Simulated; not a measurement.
# P2K2, r2SCAN: a self-consistent calculation at fixed positions

Program: an electronic-structure code (development build), plane waves with its own PAW datasets. The cell is a known structure type with other elements put in, at an estimated volume. It was generated, and needn't be a real material.

## Input

Lengths are in Å, energies in eV and positions fractional. Keys for the starting density, mixing and convergence are left out.

```yaml
crystal:
  lattice:
    - [0.0, 4.586475, 0.0]
    - [4.36859, -2.293238, 0.0]
    - [2.974618, 2.293238, -8.628238]
  atoms:
    - { symbol: P, position: [0.5, 0.75, 0.75] }
    - { symbol: P, position: [0.5, 0.25, 0.25] }
    - { symbol: K, position: [0.0, 0.0, 0.0] }
    - { symbol: K, position: [0.0, 0.5, 0.5] }
kpoints:
  mp_grid: { grid: [5, 4, 2], shift: [0.0, 0.5, 0.5] }
magnetization:
  spin_polarized: false
scf:
  occupations: { method: cold, width: 0.1944 }
  lower_state_search: "off"
hamiltonian:
  pseudopotentials: { kind: paw }
  xc: r2scan
basis:
  ecutwfc: 500
```

## Result

- Free energy: -4599.9766 eV per cell, -1149.9942 eV per atom (its zero depends on the PAW datasets)
- Energy extrapolated to zero smearing: -4599.9574 eV per cell
- Valence electrons: 28
- k-points at the start of the run: 20
- Spin: not polarised

Electrons near each atom are the smooth valence density's integral over a sphere (radii in Å: P 1.39, K 1.40). The spheres may overlap, only waves up to 11 Å⁻¹ are summed, and the values aren't ionic charges.

| Atom | Electrons |
|---|---|
| P 1 | 3.90 |
| P 2 | 3.90 |
| K 3 | 7.81 |
| K 4 | 7.81 |

Long-wave Fourier components of the smooth valence density, as its integral over the cell times exp(-iG·r), in electrons:

| h k l | d, Å | Re | Im |
|---|---|---|---|
| 0 0 2 | 4.314 | 6.82 | 0.00 |
| 0 1 1 | 4.313 | 6.81 | 0.00 |
| 1 0 0 | 3.776 | 6.78 | 0.00 |
| 1 -1 1 | 3.776 | 6.78 | 0.00 |
| 1 0 2 | 3.565 | 16.3 | 0.00 |
| 1 -1 -1 | 3.565 | 16.3 | 0.00 |
| 0 1 -1 | 3.327 | 15.0 | 0.00 |
| 0 1 3 | 2.833 | 12.2 | 0.00 |
| 1 0 -2 | 2.432 | 9.79 | 0.00 |
| 1 -1 3 | 2.432 | 9.78 | 0.00 |
| 1 1 1 | 2.432 | 9.80 | 0.00 |
| 1 -2 0 | 2.432 | 9.79 | 0.00 |
| 2 -1 1 | 2.293 | 9.03 | 0.00 |
| 1 0 4 | 2.266 | 6.15 | 0.00 |

This state isn't known to be the ground state.
